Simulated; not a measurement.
# K2Zn2Sb2, PBEsol: a self-consistent calculation at fixed positions

Program: an electronic-structure code (development build), plane waves with its own PAW datasets. The cell is strained, with displaced atoms. It was generated, and needn't be a real material.

## Input

Lengths are in Å, energies in eV and positions fractional. Keys for the starting density, mixing and convergence are left out.

```yaml
crystal:
  lattice:
    - [4.568639, -0.029362, -0.003543]
    - [-2.309748, 3.919213, 0.038373]
    - [-0.008194, 0.097747, 10.624577]
  atoms:
    - { symbol: K, position: [0.996229, 0.009646, 0.007612] }
    - { symbol: K, position: [0.99528, 0.991258, 0.500207] }
    - { symbol: Zn, position: [0.301463, 0.647957, 0.747411] }
    - { symbol: Zn, position: [0.676299, 0.368095, 0.242838] }
    - { symbol: Sb, position: [0.346239, 0.67652, 0.254319] }
    - { symbol: Sb, position: [0.677462, 0.35138, 0.764558] }
kpoints:
  mp_grid: { grid: [5, 5, 2], shift: [0.5, 0.5, 0.5] }
magnetization:
  spin_polarized: false
scf:
  occupations: { method: fermi_dirac, width: 0.1479 }
  lower_state_search: "off"
hamiltonian:
  pseudopotentials: { kind: paw }
  xc: pbesol
basis:
  ecutwfc: 420
```

## Result

- Free energy: -22412.0900 eV per cell, -3735.3483 eV per atom (its zero depends on the PAW datasets)
- Energy extrapolated to zero smearing: -22412.0839 eV per cell
- Valence electrons: 72
- k-points at the start of the run: 25
- Spin: not polarised

Electrons near each atom are the smooth valence density's integral over a sphere (radii in Å: K 1.40, Zn 1.40, Sb 1.40). The spheres may overlap, only waves up to 11 Å⁻¹ are summed, and the values aren't ionic charges.

| Atom | Electrons |
|---|---|
| K 1 | 7.83 |
| K 2 | 7.84 |
| Zn 3 | 11.24 |
| Zn 4 | 11.23 |
| Sb 5 | 13.22 |
| Sb 6 | 13.22 |

Long-wave Fourier components of the smooth valence density, as the integral over the cell of the density times exp(-iG·r), in electrons:

| h k l | d, Å | Re | Im |
|---|---|---|---|
| 0 0 1 | 10.623 | 1.25 | -0.42 |
| 0 0 2 | 5.312 | -31.4 | 0.95 |
| 1 -1 0 | 3.965 | -6.81 | -0.83 |
| 1 0 0 | 3.921 | -5.91 | 0.64 |
| 0 1 0 | 3.904 | -11.1 | 1.57 |
| 1 -1 -1 | 3.728 | -2.49 | 1.03 |
| 1 -1 1 | 3.702 | 1.66 | -2.96 |
| 1 0 1 | 3.688 | -1.16 | 3.85 |
| 0 1 1 | 3.686 | 2.70 | -3.21 |
| 1 0 -1 | 3.669 | 0.33 | -0.70 |
| 0 1 -1 | 3.642 | -3.89 | -1.04 |
| 0 0 3 | 3.541 | -2.73 | -0.53 |
| 1 -1 -2 | 3.194 | 26.8 | 2.36 |
| 0 1 2 | 3.174 | 31.7 | -2.64 |

This state isn't known to be the ground state.
